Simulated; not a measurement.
# MnGa6Gd2, PBE: a self-consistent calculation at fixed positions

Program: an electronic-structure code (development build), plane waves with its own PAW datasets. The cell is strained, with displaced atoms. It was generated, and needn't be a real material.

## Input

Lengths are in Å, energies in eV and positions fractional. Keys for the starting density, mixing and convergence are left out.

```yaml
crystal:
  lattice:
    - [0.00785, 4.385887, 4.388544]
    - [4.401463, -0.006977, 4.403371]
    - [4.398404, 4.397655, -0.003919]
  atoms:
    - { symbol: Mn, position: [0.510629, 0.497379, 0.495379] }
    - { symbol: Ga, position: [0.773267, 0.2171, 0.226339] }
    - { symbol: Ga, position: [0.227434, 0.768384, 0.217873] }
    - { symbol: Ga, position: [0.212627, 0.783422, 0.7862] }
    - { symbol: Ga, position: [0.795355, 0.203753, 0.791592] }
    - { symbol: Ga, position: [0.214479, 0.222934, 0.772082] }
    - { symbol: Ga, position: [0.777712, 0.787818, 0.223884] }
    - { symbol: Gd, position: [0.259199, 0.264068, 0.239963] }
    - { symbol: Gd, position: [0.751524, 0.742567, 0.74782] }
kpoints:
  mp_grid: { grid: [4, 4, 4], shift: [0.5, 0.0, 0.0] }
magnetization:
  spin_polarized: false
scf:
  occupations: { method: fermi_dirac }
  lower_state_search: "off"
hamiltonian:
  pseudopotentials: { kind: paw }
  xc: pbe
basis:
  ecutwfc: 420
```

## Result

- Free energy: -45251.6094 eV per cell, -5027.9566 eV per atom (its zero depends on the PAW datasets)
- Energy extrapolated to zero smearing: -45250.7293 eV per cell
- Valence electrons: 129
- k-points at the start of the run: 32
- Spin: not polarised

Electrons near each atom are the smooth valence density's integral over a sphere (radii in Å: Mn 1.40, Ga 1.40, Gd 1.40). The spheres may overlap, only waves up to 11 Å⁻¹ are summed, and the values aren't ionic charges.

| Atom | Electrons |
|---|---|
| Mn 1 | 14.62 |
| Ga 2 | 12.15 |
| Ga 3 | 12.11 |
| Ga 4 | 12.17 |
| Ga 5 | 12.22 |
| Ga 6 | 12.13 |
| Ga 7 | 12.19 |
| Gd 8 | 15.89 |
| Gd 9 | 15.90 |

Long-wave Fourier components of the smooth valence density, as its integral over the cell times exp(-iG·r), in electrons:

| h k l | d, Å | Re | Im |
|---|---|---|---|
| 0 1 0 | 5.086 | -1.38 | 0.06 |
| 0 0 1 | 5.081 | 0.35 | -0.63 |
| 1 1 1 | 5.075 | 4.40 | 0.22 |
| 1 0 0 | 5.063 | -0.36 | 0.86 |
| 1 1 0 | 4.398 | 8.73 | 2.30 |
| 0 1 1 | 4.396 | 8.52 | 1.70 |
| 1 0 1 | 4.395 | 9.04 | 2.26 |
| 0 1 -1 | 3.115 | 16.6 | -1.89 |
| 1 2 1 | 3.113 | 16.9 | 1.00 |
| 1 1 2 | 3.110 | 17.1 | 2.21 |
| 1 -1 0 | 3.107 | 16.9 | 1.82 |
| 1 0 -1 | 3.105 | 16.0 | -5.02 |
| 2 1 1 | 3.102 | 17.3 | -0.18 |
| 1 2 0 | 2.656 | -9.20 | 1.01 |

This state isn't known to be the ground state.
